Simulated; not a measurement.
# NClSr2, r2SCAN: a self-consistent calculation at fixed positions

Program: an electronic-structure code (development build), plane waves with its own PAW datasets. The cell matches entry 1528370 of the Crystallography Open Database, at 1.021 times its volume per atom.

## Input

Lengths are in Å, energies in eV and positions fractional. Keys for the starting density, mixing and convergence are left out.

```yaml
crystal:
  lattice:
    - [1.957941, 3.391247, 0.0]
    - [-1.957941, 3.391247, 0.0]
    - [0.0, -2.260831, 7.014772]
  atoms:
    - { symbol: "N", position: [0.5, 0.5, 0.5] }
    - { symbol: Cl, position: [0.0, 0.0, 0.0] }
    - { symbol: Sr, position: [0.2308, 0.2308, 0.6924] }
    - { symbol: Sr, position: [0.7692, 0.7692, 0.3076] }
kpoints:
  mp_grid: { grid: [5, 5, 3], shift: [0.5, 0.5, 0.5] }
magnetization:
  spin_polarized: false
scf:
  occupations: { method: fermi_dirac }
  lower_state_search: "off"
hamiltonian:
  pseudopotentials: { kind: paw }
  xc: r2scan
basis:
  ecutwfc: 500
```

## Result

- Free energy: -8585.2882 eV per cell, -2146.3220 eV per atom (its zero depends on the PAW datasets)
- Energy extrapolated to zero smearing: -8585.2882 eV per cell
- Valence electrons: 32
- k-points at the start of the run: 24
- Spin: not polarised

Electrons near each atom are the smooth valence density's integral over a sphere (radii in Å: N 1.02, Cl 1.28, Sr 1.40). The spheres may overlap, only waves up to 11 Å⁻¹ are summed, and the values aren't ionic charges.

| Atom | Electrons |
|---|---|
| N 1 | 4.71 |
| Cl 2 | 6.27 |
| Sr 3 | 8.11 |
| Sr 4 | 8.11 |

Long-wave Fourier components of the smooth valence density, as its integral over the cell times exp(-iG·r), in electrons:

| h k l | d, Å | Re | Im |
|---|---|---|---|
| 0 0 1 | 7.015 | -4.72 | 0.00 |
| 0 0 2 | 3.507 | 0.13 | 0.00 |
| 0 1 0 | 3.348 | 1.36 | 0.00 |
| 1 0 0 | 3.348 | 1.36 | 0.00 |
| 1 1 -1 | 3.348 | 1.36 | 0.00 |
| 0 1 -1 | 3.228 | -2.10 | 0.00 |
| 1 0 -1 | 3.228 | -2.10 | 0.00 |
| 1 1 0 | 3.228 | -2.10 | 0.00 |
| 0 1 1 | 2.850 | 14.5 | 0.00 |
| 1 0 1 | 2.850 | 14.5 | 0.00 |
| 1 1 -2 | 2.850 | 14.5 | 0.00 |
| 0 1 -2 | 2.641 | 4.24 | 0.00 |
| 1 0 -2 | 2.641 | 4.24 | 0.00 |
| 1 1 1 | 2.641 | 4.24 | 0.00 |

This state isn't known to be the ground state.
